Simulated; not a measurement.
# Pt3Se3As, r2SCAN: a self-consistent calculation at fixed positions

Program: an electronic-structure code (development build), plane waves with its own PAW datasets. The cell is a known structure type with other elements put in, then strained and with its atoms displaced. It was generated, and needn't be a real material.

## Input

Lengths are in Å, energies in eV and positions fractional. Keys for the starting density, mixing and convergence are left out.

```yaml
crystal:
  lattice:
    - [4.603671, 2.659694, 2.200099]
    - [-4.576979, 2.619616, 2.192683]
    - [-0.021362, -5.282246, 2.199918]
  atoms:
    - { symbol: Pt, position: [0.191173, 0.174473, 0.563638] }
    - { symbol: Pt, position: [0.58535, 0.209624, 0.19184] }
    - { symbol: Pt, position: [0.207594, 0.589027, 0.203096] }
    - { symbol: Se, position: [0.651683, 0.648169, 0.03344] }
    - { symbol: Se, position: [0.044185, 0.662675, 0.648377] }
    - { symbol: Se, position: [0.672495, 0.037255, 0.670103] }
    - { symbol: As, position: [0.741282, 0.738012, 0.736802] }
kpoints:
  mp_grid: { grid: [4, 4, 4], shift: [0.5, 0.0, 0.0] }
magnetization:
  spin_polarized: false
scf:
  occupations: { method: fermi_dirac, width: 0.0264 }
  lower_state_search: "off"
hamiltonian:
  pseudopotentials: { kind: paw }
  xc: r2scan
basis:
  ecutwfc: 500
```

## Result

- Free energy: -58899.0461 eV per cell, -8414.1494 eV per atom (its zero depends on the PAW datasets)
- Energy extrapolated to zero smearing: -58899.0372 eV per cell
- Valence electrons: 117
- k-points at the start of the run: 32
- Spin: not polarised

Electrons near each atom are the smooth valence density's integral over a sphere (radii in Å: Pt 1.40, Se 1.40, As 1.40). The spheres may overlap, only waves up to 11 Å⁻¹ are summed, and the values aren't ionic charges.

| Atom | Electrons |
|---|---|
| Pt 1 | 16.59 |
| Pt 2 | 16.59 |
| Pt 3 | 16.59 |
| Se 4 | 15.18 |
| Se 5 | 15.15 |
| Se 6 | 15.34 |
| As 7 | 15.33 |

Long-wave Fourier components of the smooth valence density, as its integral over the cell times exp(-iG·r), in electrons:

| h k l | d, Å | Re | Im |
|---|---|---|---|
| 1 0 0 | 5.083 | -5.33 | 11.4 |
| 0 0 1 | 5.070 | -6.44 | 10.2 |
| 0 1 0 | 5.061 | -4.98 | 12.2 |
| 1 0 -1 | 4.595 | -1.64 | 1.36 |
| 1 -1 0 | 4.590 | 0.57 | -1.44 |
| 0 1 -1 | 4.561 | -0.94 | -4.18 |
| 1 -1 -1 | 3.410 | 3.36 | -15.1 |
| 1 -1 1 | 3.395 | 1.78 | 16.6 |
| 1 1 -1 | 3.394 | 4.64 | 17.5 |
| 0 1 1 | 3.045 | -28.5 | 24.0 |
| 1 0 1 | 3.045 | -31.4 | 25.8 |
| 1 1 0 | 3.042 | -20.1 | 22.3 |
| 2 0 -1 | 2.740 | 0.66 | 5.19 |
| 2 -1 0 | 2.739 | -1.99 | 5.28 |

This state isn't known to be the ground state.
